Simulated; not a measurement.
# CuO2Nb2, a composed functional: a self-consistent calculation at fixed positions

Program: an electronic-structure code (development build), plane waves with its own PAW datasets. The cell is a known structure type with other elements put in, then strained and with its atoms displaced. It was generated, and needn't be a real material.

## Input

Lengths are in Å, energies in eV and positions fractional. Keys for the starting density, mixing and convergence are left out.

```yaml
crystal:
  lattice:
    - [0.008404, 2.966615, 0.000428]
    - [4.406571, 0.012726, 0.061151]
    - [2.141052, 1.488966, -4.799959]
  atoms:
    - { symbol: Cu, position: [0.997711, 0.999243, 0.003693] }
    - { symbol: O, position: [0.353019, 0.85714, 0.28] }
    - { symbol: O, position: [0.63609, 0.125507, 0.728149] }
    - { symbol: Nb, position: [0.345625, 0.355256, 0.285951] }
    - { symbol: Nb, position: [0.634396, 0.644138, 0.720809] }
kpoints:
  mp_grid: { grid: [4, 3, 2], shift: [0, 0, 0] }
magnetization:
  spin_polarized: false
scf:
  occupations: { method: fermi_dirac }
hamiltonian:
  pseudopotentials: { kind: paw }
  xc: { preset: r2scan0, exx: 0.189 }
basis:
  ecutwfc: 500
```

## Result

The hybrid ran on the mesh above. Its free energy and density were then corrected to a 6×5×4 mesh, by adding the change that an r2SCAN run showed between the two meshes.

- Free energy: -16890.4774 eV per cell, -3378.0955 eV per atom (its zero depends on the PAW datasets)
- Valence electrons: 57
- k-points at the start of the run: 14
- Spin: not polarised

Electrons near each atom are the smooth valence density's integral over a sphere (radii in Å: Cu 1.40, O 0.95, Nb 1.40). The spheres may overlap, only waves up to 11 Å⁻¹ are summed, and the values aren't ionic charges.

| Atom | Electrons |
|---|---|
| Cu 1 | 19.22 |
| O 2 | 5.73 |
| O 3 | 5.74 |
| Nb 4 | 11.22 |
| Nb 5 | 11.23 |

Long-wave Fourier components of the smooth valence density, as its integral over the cell times exp(-iG·r), in electrons:

| h k l | d, Å | Re | Im |
|---|---|---|---|
| 0 0 1 | 4.829 | 11.5 | -0.27 |
| 0 1 0 | 4.051 | 12.0 | 0.43 |
| 0 1 1 | 3.967 | 11.1 | 0.11 |
| 1 0 0 | 2.836 | 1.30 | -0.46 |
| 1 0 1 | 2.836 | 0.61 | -0.51 |
| 0 1 -1 | 2.634 | 17.1 | 0.06 |
| 0 1 2 | 2.566 | 16.2 | -0.99 |
| 1 1 1 | 2.467 | 16.0 | -0.10 |
| 1 -1 0 | 2.454 | 15.9 | 0.93 |
| 0 0 2 | 2.415 | -3.29 | 0.15 |
| 1 1 0 | 2.211 | 11.3 | 0.20 |
| 0 2 1 | 2.203 | 28.4 | 0.24 |
| 1 -1 1 | 2.201 | 11.3 | -0.28 |
| 1 1 2 | 2.183 | 12.0 | -0.32 |

This state isn't known to be the ground state.
